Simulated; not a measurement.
# Sb2F6, a composed functional: a self-consistent calculation at fixed positions

Program: an electronic-structure code (development build), plane waves with its own PAW datasets. The cell matches entry 1527327 of the Crystallography Open Database, at 1.008 times its volume per atom.

## Input

Lengths are in Å, energies in eV and positions fractional. Keys for the starting density, mixing and convergence are left out.

```yaml
crystal:
  lattice:
    - [2.481974, 3.74051, 0.0]
    - [2.481974, -3.74051, 0.0]
    - [0.0, 0.0, -7.280456]
  atoms:
    - { symbol: Sb, position: [0.2138, 0.7862, 0.75] }
    - { symbol: Sb, position: [0.7862, 0.2138, 0.25] }
    - { symbol: F, position: [0.6004, 0.7056, 0.75] }
    - { symbol: F, position: [0.7056, 0.6004, 0.25] }
    - { symbol: F, position: [0.0338, 0.4458, 0.9315] }
    - { symbol: F, position: [0.0338, 0.4458, 0.5685] }
    - { symbol: F, position: [0.4458, 0.0338, 0.0685] }
    - { symbol: F, position: [0.4458, 0.0338, 0.4315] }
kpoints:
  mp_grid: { grid: [3, 3, 2], shift: [0, 0, 0] }
magnetization:
  spin_polarized: false
scf:
  occupations: { method: fermi_dirac, width: 0.0135 }
hamiltonian:
  pseudopotentials: { kind: paw }
  xc: { exchange: pbe, correlation: pbe, exx: { coeff: 0.129 } }
basis:
  ecutwfc: 420
```

## Result

The hybrid ran on the mesh above. Its free energy and density were then corrected to a 4×4×3 mesh, by adding the change that a PBE run showed between the two meshes.

- Free energy: -17824.0026 eV per cell, -2228.0003 eV per atom (its zero depends on the PAW datasets)
- Valence electrons: 72
- k-points at the start of the run: 8
- Spin: not polarised

Electrons near each atom are the smooth valence density's integral over a sphere (radii in Å: Sb 1.40, F 0.96). The spheres may overlap, only waves up to 11 Å⁻¹ are summed, and the values aren't ionic charges.

| Atom | Electrons |
|---|---|
| Sb 1 | 13.34 |
| Sb 2 | 13.34 |
| F 3 | 6.77 |
| F 4 | 6.77 |
| F 5 | 6.75 |
| F 6 | 6.75 |
| F 7 | 6.75 |
| F 8 | 6.75 |

Long-wave Fourier components of the smooth valence density, as its integral over the cell times exp(-iG·r), in electrons:

| h k l | d, Å | Re | Im |
|---|---|---|---|
| 0 1 0 | 4.136 | -1.39 | 2.75 |
| 1 0 0 | 4.136 | -1.39 | 2.75 |
| 1 -1 0 | 3.740 | -29.0 | 0.00 |
| 0 0 2 | 3.640 | -16.3 | 0.00 |
| 1 0 1 | 3.596 | 20.8 | 6.26 |
| 1 0 -1 | 3.596 | -20.8 | -6.26 |
| 0 1 1 | 3.596 | -20.8 | -6.26 |
| 0 1 -1 | 3.596 | 20.8 | 6.26 |
| 1 -1 1 | 3.327 | -3.68 | 0.00 |
| 1 -1 -1 | 3.327 | 3.68 | 0.00 |
| 0 1 2 | 2.733 | 1.97 | -11.7 |
| 0 1 -2 | 2.733 | 1.97 | -11.7 |
| 1 0 2 | 2.733 | 1.97 | -11.7 |
| 1 0 -2 | 2.733 | 1.97 | -11.7 |

This state isn't known to be the ground state.
